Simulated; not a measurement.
# Mn2As2Zn, r2SCAN: a self-consistent calculation at fixed positions

Program: an electronic-structure code (development build), plane waves with its own PAW datasets. The cell is strained, with displaced atoms. It was generated, and needn't be a real material.

## Input

Lengths are in Å, energies in eV and positions fractional. Keys for the starting density, mixing and convergence are left out.

```yaml
crystal:
  lattice:
    - [4.141744, 0.146828, -0.006703]
    - [-1.943715, 3.515939, 0.032048]
    - [-0.010746, 0.053127, 6.622022]
  atoms:
    - { symbol: Mn, position: [0.318357, 0.6886, 0.368553] }
    - { symbol: Mn, position: [0.61869, 0.319596, 0.633586] }
    - { symbol: As, position: [0.412302, 0.667796, 0.779072] }
    - { symbol: As, position: [0.670416, 0.310829, 0.224876] }
    - { symbol: Zn, position: [0.047692, 0.999193, 0.028722] }
kpoints:
  mp_grid: { grid: [5, 5, 3], shift: [0.0, 0.5, 0.0] }
magnetization:
  spin_polarized: false
scf:
  occupations: { method: fermi_dirac }
  lower_state_search: "off"
hamiltonian:
  pseudopotentials: { kind: paw }
  xc: r2scan
basis:
  ecutwfc: 500
```

## Result

- Free energy: -20858.2449 eV per cell, -4171.6490 eV per atom (its zero depends on the PAW datasets)
- Energy extrapolated to zero smearing: -20858.0899 eV per cell
- Valence electrons: 72
- k-points at the start of the run: 38
- Spin: not polarised

Electrons near each atom are the smooth valence density's integral over a sphere (radii in Å: Mn 1.40, As 1.40, Zn 1.40). The spheres may overlap, only waves up to 11 Å⁻¹ are summed, and the values aren't ionic charges.

| Atom | Electrons |
|---|---|
| Mn 1 | 14.21 |
| Mn 2 | 14.39 |
| As 3 | 14.19 |
| As 4 | 14.14 |
| Zn 5 | 10.97 |

Long-wave Fourier components of the smooth valence density, as its integral over the cell times exp(-iG·r), in electrons:

| h k l | d, Å | Re | Im |
|---|---|---|---|
| 0 0 1 | 6.621 | -3.15 | -1.89 |
| 1 0 0 | 3.696 | -19.6 | -1.42 |
| 0 1 0 | 3.582 | -9.64 | -0.35 |
| 1 -1 0 | 3.476 | -9.82 | -2.78 |
| 0 0 2 | 3.311 | -13.9 | -2.62 |
| 1 0 1 | 3.234 | 15.6 | -8.29 |
| 1 0 -1 | 3.221 | 12.8 | 7.64 |
| 0 1 1 | 3.172 | 8.79 | -3.30 |
| 0 1 -1 | 3.130 | 16.5 | 3.12 |
| 1 -1 -1 | 3.092 | 19.1 | -8.02 |
| 1 -1 1 | 3.063 | 8.69 | 7.20 |
| 1 0 2 | 2.472 | 36.1 | -6.07 |
| 1 0 -2 | 2.460 | 1.15 | -4.05 |
| 0 1 2 | 2.451 | -6.86 | -1.91 |

This state isn't known to be the ground state.
